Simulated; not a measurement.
# Hf2Ge2Te7Se, LDA: a self-consistent calculation at fixed positions

Program: an electronic-structure code (development build), plane waves with its own PAW datasets. The cell is a crystal's, with a point defect. It was generated, and needn't be a real material.

## Input

Lengths are in Å, energies in eV and positions fractional. Keys for the starting density, mixing and convergence are left out.

```yaml
crystal:
  lattice:
    - [3.968177, 0.027056, 0.035955]
    - [1.929859, -7.846691, -0.026758]
    - [-0.099141, -0.061542, -10.633835]
  atoms:
    - { symbol: Hf, position: [0.634717, 0.687959, 0.768048] }
    - { symbol: Hf, position: [0.379551, 0.29482, 0.274307] }
    - { symbol: Ge, position: [0.265119, 0.563456, 0.450778] }
    - { symbol: Ge, position: [0.823986, 0.4489, 0.980135] }
    - { symbol: Te, position: [0.033478, 0.968402, 0.75048] }
    - { symbol: Te, position: [0.980528, 0.062252, 0.233644] }
    - { symbol: Te, position: [0.12224, 0.792187, 0.950543] }
    - { symbol: Te, position: [0.892074, 0.203994, 0.457325] }
    - { symbol: Te, position: [0.261551, 0.453306, 0.700907] }
    - { symbol: Te, position: [0.748073, 0.564306, 0.210645] }
    - { symbol: Te, position: [0.416418, 0.24618, 0.999741] }
    - { symbol: Se, position: [0.612131, 0.745159, 0.499738] }
kpoints:
  mp_grid: { grid: [5, 3, 2], shift: [0.5, 0.5, 0.0] }
magnetization:
  spin_polarized: false
scf:
  occupations: { method: fermi_dirac }
  lower_state_search: "off"
hamiltonian:
  pseudopotentials: { kind: paw }
  xc: lda
basis:
  ecutwfc: 420
```

## Result

- Free energy: -92563.3207 eV per cell, -7713.6101 eV per atom (its zero depends on the PAW datasets)
- Energy extrapolated to zero smearing: -92563.3076 eV per cell
- Valence electrons: 208
- k-points at the start of the run: 16
- Spin: not polarised

Electrons near each atom are the smooth valence density's integral over a sphere (radii in Å: Hf 1.40, Ge 1.40, Te 1.40, Se 1.40). The spheres may overlap, only waves up to 11 Å⁻¹ are summed, and the values aren't ionic charges.

| Atom | Electrons |
|---|---|
| Hf 1 | 24.03 |
| Hf 2 | 24.14 |
| Ge 3 | 12.90 |
| Ge 4 | 13.03 |
| Te 5 | 14.23 |
| Te 6 | 14.29 |
| Te 7 | 14.27 |
| Te 8 | 14.22 |
| Te 9 | 14.24 |
| Te 10 | 14.22 |
| Te 11 | 14.27 |
| Se 12 | 15.04 |

Long-wave Fourier components of the smooth valence density, as its integral over the cell times exp(-iG·r), in electrons:

| h k l | d, Å | Re | Im |
|---|---|---|---|
| 0 0 1 | 10.632 | -0.15 | -1.82 |
| 0 1 0 | 7.859 | -32.1 | -0.58 |
| 0 1 1 | 6.354 | -46.2 | -3.24 |
| 0 1 -1 | 6.286 | 49.8 | -3.76 |
| 0 0 2 | 5.316 | -21.0 | 19.8 |
| 0 1 2 | 4.427 | -5.32 | 2.88 |
| 0 1 -2 | 4.380 | -2.24 | 0.73 |
| 0 2 0 | 3.930 | -22.1 | -11.9 |
| 1 0 0 | 3.859 | -5.17 | 0.84 |
| 1 1 0 | 3.834 | 6.11 | -4.62 |
| 0 2 1 | 3.700 | -4.53 | 21.8 |
| 0 2 -1 | 3.672 | 11.0 | 12.4 |
| 1 0 -1 | 3.652 | 10.1 | 0.72 |
| 1 1 -1 | 3.624 | -15.4 | -1.25 |

This state isn't known to be the ground state.
